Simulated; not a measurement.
# Yb2Zn2Sn2, r2SCAN: a self-consistent calculation at fixed positions

Program: an electronic-structure code (development build), plane waves with its own PAW datasets. The cell matches entry 1527807 of the Crystallography Open Database, at 0.995 times its volume per atom.

## Input

Lengths are in Å, energies in eV and positions fractional. Keys for the starting density, mixing and convergence are left out.

```yaml
crystal:
  lattice:
    - [2.320444, 4.019126, 0.0]
    - [-2.320444, 4.019126, 0.0]
    - [0.0, 0.0, 7.462957]
  atoms:
    - { symbol: Yb, position: [0.0, 0.0, 0.25] }
    - { symbol: Yb, position: [0.0, 0.0, 0.75] }
    - { symbol: Zn, position: [0.3333, 0.3334, 0.0619] }
    - { symbol: Zn, position: [0.6666, 0.6667, 0.5619] }
    - { symbol: Sn, position: [0.3333, 0.3334, 0.4778] }
    - { symbol: Sn, position: [0.6666, 0.6667, 0.9778] }
kpoints:
  mp_grid: { grid: [5, 5, 3], shift: [0.0, 0.0, 0.5] }
magnetization:
  spin_polarized: false
scf:
  occupations: { method: fermi_dirac }
  lower_state_search: standard
hamiltonian:
  pseudopotentials: { kind: paw }
  xc: r2scan
basis:
  ecutwfc: 500
```

## Result

- Free energy: -46344.0272 eV per cell, -7724.0045 eV per atom (its zero depends on the PAW datasets)
- Energy extrapolated to zero smearing: -46343.9564 eV per cell
- Valence electrons: 100
- k-points at the start of the run: 24
- Spin: not polarised

Electrons near each atom are the smooth valence density's integral over a sphere (radii in Å: Yb 1.40, Zn 1.40, Sn 1.40). The spheres may overlap, only waves up to 11 Å⁻¹ are summed, and the values aren't ionic charges.

| Atom | Electrons |
|---|---|
| Yb 1 | 22.02 |
| Yb 2 | 22.02 |
| Zn 3 | 11.27 |
| Zn 4 | 11.27 |
| Sn 5 | 12.36 |
| Sn 6 | 12.36 |

Long-wave Fourier components of the smooth valence density, as its integral over the cell times exp(-iG·r), in electrons:

| h k l | d, Å | Re | Im |
|---|---|---|---|
| 0 1 0 | 4.019 | 18.1 | 0.01 |
| 1 0 0 | 4.019 | 18.1 | -0.01 |
| 1 1 0 | 4.019 | 18.1 | 0.00 |
| 0 0 2 | 3.732 | -4.78 | -7.92 |
| 0 1 1 | 3.539 | -8.33 | 1.29 |
| 0 1 -1 | 3.539 | 8.33 | 1.29 |
| 1 0 1 | 3.539 | -8.33 | 1.29 |
| 1 0 -1 | 3.539 | 8.33 | 1.29 |
| 1 1 1 | 3.539 | 8.33 | -1.29 |
| 1 1 -1 | 3.539 | -8.33 | -1.29 |
| 0 1 2 | 2.735 | -43.9 | 3.54 |
| 0 1 -2 | 2.735 | -43.9 | -3.53 |
| 1 0 2 | 2.735 | -43.9 | 3.53 |
| 1 0 -2 | 2.735 | -43.9 | -3.54 |

This state isn't known to be the ground state.
